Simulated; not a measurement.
# Ge4Nd4In2, PBE: a self-consistent calculation at fixed positions

Program: an electronic-structure code (development build), plane waves with its own PAW datasets. The cell is strained, with displaced atoms. It was generated, and needn't be a real material.

## Input

Lengths are in Å, energies in eV and positions fractional. Keys for the starting density, mixing and convergence are left out.

```yaml
crystal:
  lattice:
    - [7.507794, 0.011818, 0.002484]
    - [0.011818, 7.585011, -0.174059]
    - [0.001433, -0.100425, 4.311005]
  atoms:
    - { symbol: Ge, position: [0.401965, 0.904584, 0.052771] }
    - { symbol: Ge, position: [0.138107, 0.39282, 0.970787] }
    - { symbol: Ge, position: [0.615125, 0.105997, 0.981791] }
    - { symbol: Ge, position: [0.891908, 0.582884, 0.91621] }
    - { symbol: Nd, position: [0.185251, 0.65682, 0.49201] }
    - { symbol: Nd, position: [0.341673, 0.190816, 0.510856] }
    - { symbol: Nd, position: [0.84123, 0.329455, 0.455746] }
    - { symbol: Nd, position: [0.673076, 0.81441, 0.562136] }
    - { symbol: In, position: [0.00289, 0.980992, 0.003213] }
    - { symbol: In, position: [0.471726, 0.480003, 0.979114] }
kpoints:
  mp_grid: { grid: [3, 3, 4], shift: [0.5, 0.0, 0.0] }
magnetization:
  spin_polarized: false
scf:
  occupations: { method: fermi_dirac }
  lower_state_search: "off"
hamiltonian:
  pseudopotentials: { kind: paw }
  xc: pbe
basis:
  ecutwfc: 420
```

## Result

- Free energy: -57698.3790 eV per cell, -5769.8379 eV per atom (its zero depends on the PAW datasets)
- Energy extrapolated to zero smearing: -57697.1813 eV per cell
- Valence electrons: 138
- k-points at the start of the run: 19
- Spin: not polarised

Electrons near each atom are the smooth valence density's integral over a sphere (radii in Å: Ge 1.40, Nd 1.40, In 1.40). The spheres may overlap, only waves up to 11 Å⁻¹ are summed, and the values aren't ionic charges.

| Atom | Electrons |
|---|---|
| Ge 1 | 13.16 |
| Ge 2 | 13.24 |
| Ge 3 | 13.19 |
| Ge 4 | 13.16 |
| Nd 5 | 11.57 |
| Nd 6 | 11.61 |
| Nd 7 | 11.61 |
| Nd 8 | 11.55 |
| In 9 | 11.40 |
| In 10 | 11.56 |

Long-wave Fourier components of the smooth valence density, as its integral over the cell times exp(-iG·r), in electrons:

| h k l | d, Å | Re | Im |
|---|---|---|---|
| 0 1 0 | 7.579 | -3.84 | -3.13 |
| 1 0 0 | 7.508 | -2.54 | -3.35 |
| 1 1 0 | 5.342 | -20.0 | 6.18 |
| 1 -1 0 | 5.325 | -16.2 | 2.71 |
| 0 0 1 | 4.308 | 26.5 | 7.73 |
| 0 1 -1 | 3.822 | 5.69 | 4.72 |
| 0 2 0 | 3.789 | 12.4 | 4.92 |
| 2 0 0 | 3.754 | 5.70 | 4.48 |
| 1 0 1 | 3.737 | -6.98 | 1.31 |
| 1 0 -1 | 3.735 | 3.81 | -4.66 |
| 0 1 1 | 3.673 | 0.34 | -8.91 |
| 1 1 -1 | 3.407 | 4.50 | 13.7 |
| 1 -1 1 | 3.405 | -0.03 | 6.13 |
| 1 2 0 | 3.387 | 8.20 | -1.16 |

This state isn't known to be the ground state.
